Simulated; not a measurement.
# Ru2TbSi2, PBE +U: a self-consistent calculation at fixed positions

Program: an electronic-structure code (development build), plane waves with its own PAW datasets. The cell matches entry 1538172 of the Crystallography Open Database, at 1.013 times its volume per atom.

## Input

Lengths are in Å, energies in eV and positions fractional. Keys for the starting density, mixing and convergence are left out.

```yaml
crystal:
  lattice:
    - [-2.08720174, 2.08720174, 4.80749455]
    - [2.08720174, -2.08720174, 4.80749455]
    - [2.08720174, 2.08720174, -4.80749455]
  atoms:
    - { symbol: Ru, position: [0.75, 0.25, 0.5] }
    - { symbol: Ru, position: [0.25, 0.75, 0.5] }
    - { symbol: Tb, position: [0.0, 0.0, 0.0] }
    - { symbol: Si, position: [0.371, 0.371, 0.0] }
    - { symbol: Si, position: [0.629, 0.629, 0.0] }
kpoints:
  mp_grid: { grid: [5, 5, 6], shift: [0.0, 0.0, 0.0] }
magnetization:
  spin_polarized: true
scf:
  occupations: { method: fermi_dirac }
hamiltonian:
  pseudopotentials: { kind: paw }
  xc: pbe
  hubbard:
    projectors: all-electron-ortho-atomic
    sites:
      - { species: Ru, l: d, u_eff: 1.41 }
      - { species: Tb, l: f, u_eff: 3.77 }
basis:
  ecutwfc: 420
```

## Result

- Free energy: -22974.3107 eV per cell, -4594.8621 eV per atom (its zero depends on the PAW datasets)
- Energy extrapolated to zero smearing: -22974.2733 eV per cell
- Valence electrons: 59
- k-points at the start of the run: 76 (the crystal's symmetry wasn't imposed)
- Spin: collinear
- Total spin moment of the cell: about 6.1 μB

Electrons near each atom are the smooth valence density's integral over a sphere (radii in Å: Ru 1.40, Tb 1.40, Si 1.40). The spheres may overlap, only waves up to 11 Å⁻¹ are summed, and the values aren't ionic charges. The spin moments are the program's own, from other spheres that don't overlap.

| Atom | Electrons | Spin moment, μB |
|---|---|---|
| Ru 1 | 15.48 | -0.01 |
| Ru 2 | 15.48 | -0.01 |
| Tb 3 | 16.67 | 6.07 |
| Si 4 | 3.94 | 0.00 |
| Si 5 | 3.94 | 0.00 |

Long-wave Fourier components of the smooth valence density, as its integral over the cell times exp(-iG·r), in electrons:

| h k l | d, Å | Re | Im |
|---|---|---|---|
| 1 1 -1 | 4.808 | -11.3 | 0.00 |
| 0 1 0 | 3.829 | 11.0 | 0.00 |
| 0 1 -1 | 3.829 | 11.0 | 0.00 |
| 1 0 0 | 3.829 | 11.0 | 0.00 |
| 1 0 -1 | 3.829 | 11.0 | 0.00 |
| 0 0 1 | 2.952 | -5.74 | 0.00 |
| 1 -1 0 | 2.952 | -5.74 | 0.00 |
| 1 2 -2 | 2.542 | 10.8 | 0.00 |
| 1 2 -1 | 2.542 | 10.8 | 0.00 |
| 2 1 -2 | 2.542 | 10.8 | 0.00 |
| 2 1 -1 | 2.542 | 10.8 | 0.00 |
| 0 2 -1 | 2.515 | 25.8 | 0.00 |
| 1 1 0 | 2.515 | 25.8 | 0.00 |
| 1 1 -2 | 2.515 | 25.8 | 0.00 |

This state isn't known to be the ground state. An open f shell has many self-consistent states, and a run often ends in a higher one.
